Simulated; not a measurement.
# Li2CaF7Hf, PBE: a self-consistent calculation at fixed positions

Program: an electronic-structure code (development build), plane waves with its own PAW datasets. The cell is a crystal's, with a point defect. It was generated, and needn't be a real material.

## Input

Lengths are in Å, energies in eV and positions fractional. Keys for the starting density, mixing and convergence are left out.

```yaml
crystal:
  lattice:
    - [-0.057913, 5.301666, 0.036201]
    - [5.142902, -0.057913, -0.06297]
    - [2.60739, 2.584569, -5.147604]
  atoms:
    - { symbol: Li, position: [0.476263, 0.512082, 0.012953] }
    - { symbol: Ca, position: [0.986916, 0.990442, 0.019424] }
    - { symbol: F, position: [0.549368, 0.711566, 0.162599] }
    - { symbol: F, position: [0.246984, 0.135068, 0.197761] }
    - { symbol: F, position: [0.851959, 0.450392, 0.793996] }
    - { symbol: F, position: [0.979125, 0.548152, 0.411151] }
    - { symbol: F, position: [0.384088, 0.37335, 0.63705] }
    - { symbol: F, position: [0.661669, 0.017631, 0.369861] }
    - { symbol: F, position: [0.976141, 0.98374, 0.622286] }
    - { symbol: Hf, position: [0.257712, 0.755607, 0.506234] }
    - { symbol: Li, position: [0.761381, 0.265176, 0.492678] }
kpoints:
  mp_grid: { grid: [4, 4, 4], shift: [0.5, 0.5, 0.0] }
magnetization:
  spin_polarized: false
scf:
  occupations: { method: fermi_dirac }
  lower_state_search: "off"
hamiltonian:
  pseudopotentials: { kind: paw }
  xc: pbe
basis:
  ecutwfc: 420
```

## Result

- Free energy: -23621.4454 eV per cell, -2147.4041 eV per atom (its zero depends on the PAW datasets)
- Energy extrapolated to zero smearing: -23621.3892 eV per cell
- Valence electrons: 91
- k-points at the start of the run: 32
- Spin: not polarised

Electrons near each atom are the smooth valence density's integral over a sphere (radii in Å: Li 1.40, Ca 1.40, F 0.96, Hf 1.40). The spheres may overlap, only waves up to 11 Å⁻¹ are summed, and the values aren't ionic charges.

| Atom | Electrons |
|---|---|
| Li 1 | 3.54 |
| Ca 2 | 8.44 |
| F 3 | 6.75 |
| F 4 | 6.76 |
| F 5 | 6.73 |
| F 6 | 6.77 |
| F 7 | 6.75 |
| F 8 | 6.74 |
| F 9 | 6.76 |
| Hf 10 | 24.12 |
| Li 11 | 4.55 |

Long-wave Fourier components of the smooth valence density, as its integral over the cell times exp(-iG·r), in electrons:

| h k l | d, Å | Re | Im |
|---|---|---|---|
| 0 0 1 | 5.133 | -25.8 | -4.50 |
| 1 0 0 | 4.736 | 6.76 | -15.1 |
| 1 0 1 | 4.684 | -2.05 | 25.1 |
| 0 1 1 | 4.643 | 7.83 | -25.4 |
| 0 1 0 | 4.552 | 4.27 | 16.2 |
| 1 -1 0 | 3.731 | -7.32 | 0.64 |
| 1 1 1 | 3.650 | -16.9 | -0.77 |
| 1 -1 -1 | 3.058 | 21.6 | -1.08 |
| 1 1 2 | 2.986 | 25.6 | -5.41 |
| 1 -1 1 | 2.979 | 32.8 | 0.70 |
| 1 1 0 | 2.963 | 17.9 | -2.47 |
| 1 0 -1 | 2.893 | -0.16 | 6.76 |
| 0 1 2 | 2.881 | 4.70 | 13.1 |
| 1 0 2 | 2.857 | -7.80 | -8.24 |

This state isn't known to be the ground state.
